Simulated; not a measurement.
# Sb2Mn2Ho, PBE: a self-consistent calculation at fixed positions

Program: an electronic-structure code (development build), plane waves with its own PAW datasets. The cell is a known structure type with other elements put in, then strained and with its atoms displaced. It was generated, and needn't be a real material.

## Input

Lengths are in Å, energies in eV and positions fractional. Keys for the starting density, mixing and convergence are left out.

```yaml
crystal:
  lattice:
    - [4.607582, -0.103501, -0.119107]
    - [-2.393426, 3.880664, 0.024536]
    - [-0.199641, -0.067773, 7.714256]
  atoms:
    - { symbol: Sb, position: [0.339321, 0.668918, 0.258216] }
    - { symbol: Sb, position: [0.674901, 0.32612, 0.739225] }
    - { symbol: Mn, position: [0.342295, 0.672215, 0.620602] }
    - { symbol: Mn, position: [0.662915, 0.322626, 0.383113] }
    - { symbol: Ho, position: [0.005381, 0.996625, 0.002401] }
kpoints:
  mp_grid: { grid: [5, 5, 3], shift: [0.0, 0.0, 0.0] }
magnetization:
  spin_polarized: false
scf:
  occupations: { method: fermi_dirac, width: 0.0409 }
  lower_state_search: "off"
hamiltonian:
  pseudopotentials: { kind: paw }
  xc: pbe
basis:
  ecutwfc: 420
```

## Result

- Free energy: -32081.4681 eV per cell, -6416.2936 eV per atom (its zero depends on the PAW datasets)
- Energy extrapolated to zero smearing: -32081.3103 eV per cell
- Valence electrons: 81
- k-points at the start of the run: 38
- Spin: not polarised

Electrons near each atom are the smooth valence density's integral over a sphere (radii in Å: Sb 1.40, Mn 1.40, Ho 1.40). The spheres may overlap, only waves up to 11 Å⁻¹ are summed, and the values aren't ionic charges.

| Atom | Electrons |
|---|---|
| Sb 1 | 13.17 |
| Sb 2 | 13.18 |
| Mn 3 | 14.11 |
| Mn 4 | 14.11 |
| Ho 5 | 18.84 |

Long-wave Fourier components of the smooth valence density, as its integral over the cell times exp(-iG·r), in electrons:

| h k l | d, Å | Re | Im |
|---|---|---|---|
| 0 0 1 | 7.705 | -3.06 | -0.06 |
| 1 -1 0 | 4.025 | -7.91 | 0.22 |
| 1 0 0 | 3.863 | -7.48 | 0.14 |
| 0 0 2 | 3.853 | -3.63 | -0.86 |
| 0 1 0 | 3.825 | -5.13 | 0.00 |
| 1 -1 -1 | 3.621 | 20.5 | 0.08 |
| 1 0 -1 | 3.530 | 28.8 | -1.21 |
| 1 -1 1 | 3.517 | 27.6 | -1.75 |
| 0 1 -1 | 3.454 | 19.0 | 1.00 |
| 0 1 1 | 3.400 | 26.2 | 0.48 |
| 1 0 1 | 3.381 | 19.7 | -0.72 |
| 1 -1 -2 | 2.834 | 5.80 | -0.98 |
| 1 0 -2 | 2.805 | 35.4 | -0.33 |
| 0 1 -2 | 2.742 | 4.20 | -0.06 |

This state isn't known to be the ground state.
